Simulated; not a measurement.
# HfLi2F6, Hartree-Fock: a self-consistent calculation at fixed positions

Program: an electronic-structure code (development build), plane waves with its own PAW datasets. The cell matches entry 4331655 of the Crystallography Open Database, at 1.012 times its volume per atom.

## Input

Lengths are in Å, energies in eV and positions fractional. Keys for the starting density, mixing and convergence are left out.

```yaml
crystal:
  lattice:
    - [2.497288, 4.325427, 0.0]
    - [-2.497288, 4.325427, 0.0]
    - [0.0, 0.0, 4.663365]
  atoms:
    - { symbol: Hf, position: [0.0, 0.0, 0.0] }
    - { symbol: Li, position: [0.3333, 0.3334, 0.5] }
    - { symbol: Li, position: [0.6667, 0.6666, 0.5] }
    - { symbol: F, position: [0.0, 0.3278, 0.2554] }
    - { symbol: F, position: [0.6722, 0.0, 0.2554] }
    - { symbol: F, position: [0.3278, 0.6722, 0.2554] }
    - { symbol: F, position: [0.6722, 0.3278, 0.7446] }
    - { symbol: F, position: [0.3278, 0.0, 0.7446] }
    - { symbol: F, position: [0.0, 0.6722, 0.7446] }
kpoints:
  mp_grid: { grid: [3, 3, 2], shift: [0, 0, 0] }
magnetization:
  spin_polarized: false
scf:
  occupations: { method: fermi_dirac, width: 0.0157 }
hamiltonian:
  pseudopotentials: { kind: paw }
  xc: hf
basis:
  ecutwfc: 420
```

## Result

The hybrid ran on the mesh above. Its free energy and density were then corrected to a 4×4×4 mesh, by adding the change that a PBE run showed between the two meshes.

- Free energy: -20818.4236 eV per cell, -2313.1582 eV per atom (its zero depends on the PAW datasets)
- Valence electrons: 74
- k-points at the start of the run: 8
- Spin: not polarised

Electrons near each atom are the smooth valence density's integral over a sphere (radii in Å: Hf 1.40, Li 1.40, F 0.96). The spheres may overlap, only waves up to 11 Å⁻¹ are summed, and the values aren't ionic charges.

| Atom | Electrons |
|---|---|
| Hf 1 | 24.02 |
| Li 2 | 3.34 |
| Li 3 | 3.34 |
| F 4 | 6.88 |
| F 5 | 6.88 |
| F 6 | 6.88 |
| F 7 | 6.88 |
| F 8 | 6.88 |
| F 9 | 6.88 |

Long-wave Fourier components of the smooth valence density, as its integral over the cell times exp(-iG·r), in electrons:

| h k l | d, Å | Re | Im |
|---|---|---|---|
| 0 0 1 | 4.663 | 15.2 | 0.00 |
| 0 1 0 | 4.325 | 19.0 | 0.00 |
| 1 0 0 | 4.325 | 19.0 | 0.00 |
| 1 1 0 | 4.325 | 19.0 | 0.00 |
| 0 1 1 | 3.171 | 19.5 | 0.00 |
| 0 1 -1 | 3.171 | 19.5 | 0.00 |
| 1 1 1 | 3.171 | 19.5 | 0.00 |
| 1 1 -1 | 3.171 | 19.5 | 0.00 |
| 1 0 1 | 3.171 | 19.5 | 0.00 |
| 1 0 -1 | 3.171 | 19.5 | 0.00 |
| 1 2 0 | 2.497 | 3.56 | 0.00 |
| 1 -1 0 | 2.497 | 3.56 | 0.00 |
| 2 1 0 | 2.497 | 3.56 | 0.00 |
| 0 0 2 | 2.332 | -10.8 | 0.00 |

This state isn't known to be the ground state.
